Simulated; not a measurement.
# Cl6Bi2, r2SCAN: a self-consistent calculation at fixed positions

Program: an electronic-structure code (development build), plane waves with its own PAW datasets. The cell is a known structure type with other elements put in, then strained and with its atoms displaced. It was generated, and needn't be a real material.

## Input

Lengths are in Å, energies in eV and positions fractional. Keys for the starting density, mixing and convergence are left out.

```yaml
crystal:
  lattice:
    - [3.616103, 6.137401, -0.002472]
    - [3.571865, -6.111803, -0.077]
    - [2.468595, -0.029578, -6.416051]
  atoms:
    - { symbol: Cl, position: [0.219331, 0.224787, 0.801847] }
    - { symbol: Cl, position: [0.771804, 0.773987, 0.198107] }
    - { symbol: Cl, position: [0.954839, 0.610419, 0.744204] }
    - { symbol: Cl, position: [0.420723, 0.039917, 0.268037] }
    - { symbol: Cl, position: [0.052039, 0.423157, 0.255121] }
    - { symbol: Cl, position: [0.60759, 0.974062, 0.714982] }
    - { symbol: Bi, position: [0.198295, 0.847885, 0.988625] }
    - { symbol: Bi, position: [0.816135, 0.166215, 0.010282] }
kpoints:
  mp_grid: { grid: [3, 3, 3], shift: [0.0, 0.0, 0.5] }
magnetization:
  spin_polarized: false
scf:
  occupations: { method: fermi_dirac, width: 0.0108 }
  lower_state_search: "off"
hamiltonian:
  pseudopotentials: { kind: paw }
  xc: r2scan
basis:
  ecutwfc: 500
```

## Result

- Free energy: -31332.0169 eV per cell, -3916.5021 eV per atom (its zero depends on the PAW datasets)
- Energy extrapolated to zero smearing: -31332.0169 eV per cell
- Valence electrons: 72
- k-points at the start of the run: 14
- Spin: not polarised

Electrons near each atom are the smooth valence density's integral over a sphere (radii in Å: Cl 1.28, Bi 1.40). The spheres may overlap, only waves up to 11 Å⁻¹ are summed, and the values aren't ionic charges.

| Atom | Electrons |
|---|---|
| Cl 1 | 6.21 |
| Cl 2 | 6.18 |
| Cl 3 | 6.15 |
| Cl 4 | 6.18 |
| Cl 5 | 6.16 |
| Cl 6 | 6.14 |
| Bi 7 | 12.47 |
| Bi 8 | 12.48 |

Long-wave Fourier components of the smooth valence density, as its integral over the cell times exp(-iG·r), in electrons:

| h k l | d, Å | Re | Im |
|---|---|---|---|
| 0 0 1 | 6.388 | 26.1 | 0.01 |
| 1 -1 0 | 6.124 | -18.2 | 0.05 |
| 1 0 0 | 5.892 | 12.1 | 0.31 |
| 0 1 0 | 5.837 | 16.4 | -0.01 |
| 0 1 1 | 5.254 | 12.1 | 0.18 |
| 1 0 1 | 5.248 | 12.4 | 0.15 |
| 1 -1 -1 | 4.448 | -9.53 | -1.32 |
| 1 -1 1 | 4.394 | -5.78 | 0.70 |
| 1 0 -1 | 3.771 | 6.29 | -1.44 |
| 0 1 -1 | 3.740 | 8.93 | -1.19 |
| 1 1 1 | 3.546 | 13.9 | -1.13 |
| 2 -1 0 | 3.501 | -17.2 | 0.46 |
| 1 -2 0 | 3.466 | -20.2 | -0.59 |
| 1 -2 -1 | 3.343 | 5.94 | 0.58 |

This state isn't known to be the ground state.
